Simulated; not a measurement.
# K2Sm2Se4, PBE +U: a self-consistent calculation at fixed positions

Program: an electronic-structure code (development build), plane waves with its own PAW datasets. The cell is a known structure type with other elements put in, at an estimated volume. It was generated, and needn't be a real material.

## Input

Lengths are in Å, energies in eV and positions fractional. Keys for the starting density, mixing and convergence are left out.

```yaml
crystal:
  lattice:
    - [4.11132262, -2.37367011, 7.54494914]
    - [-2.05566181, 3.56051062, 0.0]
    - [4.11132262, 2.37367011, -7.54494914]
  atoms:
    - { symbol: K, position: [0.0, 0.0, 0.0] }
    - { symbol: K, position: [0.5, 0.0, 0.5] }
    - { symbol: Sm, position: [0.0, 0.0, 0.5] }
    - { symbol: Sm, position: [0.5, 0.0, 0.0] }
    - { symbol: Se, position: [0.46692, 0.46692, 0.76654] }
    - { symbol: Se, position: [0.96692, 0.46692, 0.26654] }
    - { symbol: Se, position: [0.03308, 0.53308, 0.73346] }
    - { symbol: Se, position: [0.53308, 0.53308, 0.23346] }
kpoints:
  mp_grid: { grid: [3, 5, 3], shift: [0.0, 0.0, 0.0] }
magnetization:
  spin_polarized: true
scf:
  occupations: { method: gaussian, width: 0.1836 }
hamiltonian:
  pseudopotentials: { kind: paw }
  xc: pbe
  hubbard:
    projectors: all-electron-ortho-atomic
    sites: [{ species: Sm, l: f, u_eff: 3.75 }]
basis:
  ecutwfc: 420
```

## Result

- Free energy: -41451.8769 eV per cell, -5181.4846 eV per atom (its zero depends on the PAW datasets)
- Energy extrapolated to zero smearing: -41451.8766 eV per cell
- Valence electrons: 114
- k-points at the start of the run: 23 (the crystal's symmetry wasn't imposed)
- Spin: collinear
- Total spin moment of the cell: about 10.0 μB

Electrons near each atom are the smooth valence density's integral over a sphere (radii in Å: K 1.40, Sm 1.40, Se 1.40). The spheres may overlap, only waves up to 11 Å⁻¹ are summed, and the values aren't ionic charges. The spin moments are the program's own, from other spheres that don't overlap.

| Atom | Electrons | Spin moment, μB |
|---|---|---|
| K 1 | 7.87 | -0.01 |
| K 2 | 7.87 | -0.01 |
| Sm 3 | 13.68 | 5.09 |
| Sm 4 | 13.68 | 5.10 |
| Se 5 | 15.19 | -0.08 |
| Se 6 | 15.19 | -0.07 |
| Se 7 | 15.19 | -0.07 |
| Se 8 | 15.19 | -0.08 |

Long-wave Fourier components of the smooth valence density, as its integral over the cell times exp(-iG·r), in electrons:

| h k l | d, Å | Re | Im |
|---|---|---|---|
| 1 0 -1 | 7.545 | -30.8 | 0.00 |
| 2 0 -2 | 3.772 | -7.77 | 0.00 |
| 1 -1 1 | 3.517 | -3.20 | 0.00 |
| 1 -1 -1 | 3.517 | -3.20 | 0.00 |
| 1 0 1 | 3.517 | -3.20 | 0.00 |
| 0 1 0 | 3.396 | -15.8 | 0.00 |
| 2 -1 0 | 3.396 | -15.8 | 0.00 |
| 0 0 2 | 3.396 | -15.8 | 0.00 |
| 0 1 -2 | 3.014 | 67.7 | 0.00 |
| 2 0 0 | 3.014 | 67.7 | 0.00 |
| 2 -1 -2 | 3.014 | 67.7 | 0.00 |
| 1 1 -1 | 2.799 | 14.1 | 0.00 |
| 3 -1 -1 | 2.799 | 14.1 | 0.00 |
| 1 0 -3 | 2.799 | 14.1 | 0.00 |

This state isn't known to be the ground state. An open f shell has many self-consistent states, and a run often ends in a higher one.
